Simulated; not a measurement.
# Ni5Sc, a composed functional: a self-consistent calculation at fixed positions

Program: an electronic-structure code (development build), plane waves with its own PAW datasets. The cell is a known structure type with other elements put in, at an estimated volume. It was generated, and needn't be a real material.

## Input

Lengths are in Å, energies in eV and positions fractional. Keys for the starting density, mixing and convergence are left out.

```yaml
crystal:
  lattice:
    - [2.407723, 4.170295, 0.0]
    - [-2.407723, 4.170295, 0.0]
    - [0.0, 0.0, 3.921502]
  atoms:
    - { symbol: Ni, position: [0.5, 0.5, 0.5] }
    - { symbol: Ni, position: [0.5, 0.0, 0.5] }
    - { symbol: Ni, position: [0.0, 0.5, 0.5] }
    - { symbol: Sc, position: [0.0, 0.0, 0.0] }
    - { symbol: Ni, position: [0.3333, 0.3334, 0.0] }
    - { symbol: Ni, position: [0.6666, 0.6667, 0.0] }
kpoints:
  mp_grid: { grid: [4, 4, 5], shift: [0.0, 0.0, 0.5] }
magnetization:
  spin_polarized: false
scf:
  occupations: { method: fermi_dirac, width: 0.0215 }
  lower_state_search: "off"
hamiltonian:
  pseudopotentials: { kind: paw }
  xc: { exchange: r2scan, correlation: pbe }
basis:
  ecutwfc: 500
```

## Result

- Free energy: -31364.9977 eV per cell, -5227.4996 eV per atom (its zero depends on the PAW datasets)
- Energy extrapolated to zero smearing: -31364.9937 eV per cell
- Valence electrons: 101
- k-points at the start of the run: 21
- Spin: not polarised

Electrons near each atom are the smooth valence density's integral over a sphere (radii in Å: Ni 1.38, Sc 1.40). The spheres may overlap, only waves up to 11 Å⁻¹ are summed, and the values aren't ionic charges.

| Atom | Electrons |
|---|---|
| Ni 1 | 17.96 |
| Ni 2 | 17.96 |
| Ni 3 | 17.96 |
| Sc 4 | 9.45 |
| Ni 5 | 17.92 |
| Ni 6 | 17.92 |

Long-wave Fourier components of the smooth valence density, as its integral over the cell times exp(-iG·r), in electrons:

| h k l | d, Å | Re | Im |
|---|---|---|---|
| 0 1 0 | 4.170 | -23.0 | 0.00 |
| 1 0 0 | 4.170 | -23.0 | 0.00 |
| 1 1 0 | 4.170 | -23.0 | 0.00 |
| 0 0 1 | 3.921 | -7.51 | 0.00 |
| 0 1 1 | 2.857 | 5.97 | 0.00 |
| 0 1 -1 | 2.857 | 5.97 | 0.00 |
| 1 0 1 | 2.857 | 5.97 | 0.00 |
| 1 0 -1 | 2.857 | 5.97 | 0.00 |
| 1 1 1 | 2.857 | 5.98 | 0.00 |
| 1 1 -1 | 2.857 | 5.98 | 0.00 |
| 1 -1 0 | 2.408 | 17.0 | 0.02 |
| 1 2 0 | 2.408 | 17.0 | -0.01 |
| 2 1 0 | 2.408 | 17.0 | 0.01 |
| 0 2 0 | 2.085 | 25.8 | 0.01 |

This state isn't known to be the ground state.
